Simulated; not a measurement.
# NO2Na, PBE: a self-consistent calculation at fixed positions

Program: an electronic-structure code (development build), plane waves with its own PAW datasets. The cell matches entry 1526568 of the Crystallography Open Database, at 1.033 times its volume per atom.

## Input

Lengths are in Å, energies in eV and positions fractional. Keys for the starting density, mixing and convergence are left out.

```yaml
crystal:
  lattice:
    - [-1.840555, 2.856853, 2.71636]
    - [3.68111, 0.0, 0.0]
    - [1.840555, 2.856853, -2.71636]
  atoms:
    - { symbol: "N", position: [0.0689, 0.0, 0.0689], spin: 0.25 }
    - { symbol: O, position: [0.1462, 0.1951, 0.756], spin: 0.25 }
    - { symbol: O, position: [0.756, 0.8049, 0.1462], spin: 0.25 }
    - { symbol: Na, position: [0.5368, 0.0, 0.5368], spin: 0.25 }
kpoints:
  mp_grid: { grid: [5, 6, 5], shift: [0.0, 0.5, 0.0] }
magnetization:
  spin_polarized: true
scf:
  occupations: { method: fermi_dirac, width: 0.0454 }
hamiltonian:
  pseudopotentials: { kind: paw }
  xc: pbe
basis:
  ecutwfc: 420
total_charge: 1.0
```

## Result

- Free energy: -3005.2159 eV per cell, -751.3040 eV per atom (its zero depends on the PAW datasets)
- Energy extrapolated to zero smearing: -3005.2159 eV per cell
- Valence electrons: 25
- k-points at the start of the run: 45
- Spin: collinear
- Total spin moment of the cell: about 1.0 μB

Electrons near each atom are the smooth valence density's integral over a sphere (radii in Å: N 1.02, O 0.95, Na 1.40). The spheres may overlap, only waves up to 11 Å⁻¹ are summed, and the values aren't ionic charges. The spin moments are the program's own, from other spheres that don't overlap.

| Atom | Electrons | Spin moment, μB |
|---|---|---|
| N 1 | 5.79 | 0.14 |
| O 2 | 5.80 | 0.19 |
| O 3 | 5.80 | 0.19 |
| Na 4 | 8.15 | 0.01 |

Long-wave Fourier components of the smooth valence density, as its integral over the cell times exp(-iG·r), in electrons:

| h k l | d, Å | Re | Im |
|---|---|---|---|
| 0 0 1 | 3.937 | -0.73 | 1.15 |
| 1 0 0 | 3.937 | -0.73 | 1.15 |
| 0 1 1 | 3.095 | 4.61 | 2.85 |
| 1 -1 0 | 3.095 | 4.61 | 2.85 |
| 0 1 0 | 3.047 | 12.7 | 0.00 |
| 1 -1 -1 | 3.047 | 12.7 | 0.00 |
| 1 0 1 | 2.857 | 14.5 | -0.36 |
| 1 0 -1 | 2.716 | 2.89 | 0.00 |
| 0 1 2 | 2.084 | 7.80 | -2.79 |
| 1 1 1 | 2.084 | 7.80 | -2.79 |
| 1 -1 1 | 2.084 | 7.80 | -2.79 |
| 2 -1 0 | 2.084 | 7.80 | -2.79 |
| 0 1 -1 | 2.041 | -7.97 | 1.02 |
| 1 1 0 | 2.041 | -7.97 | -1.02 |

This state isn't known to be the ground state.
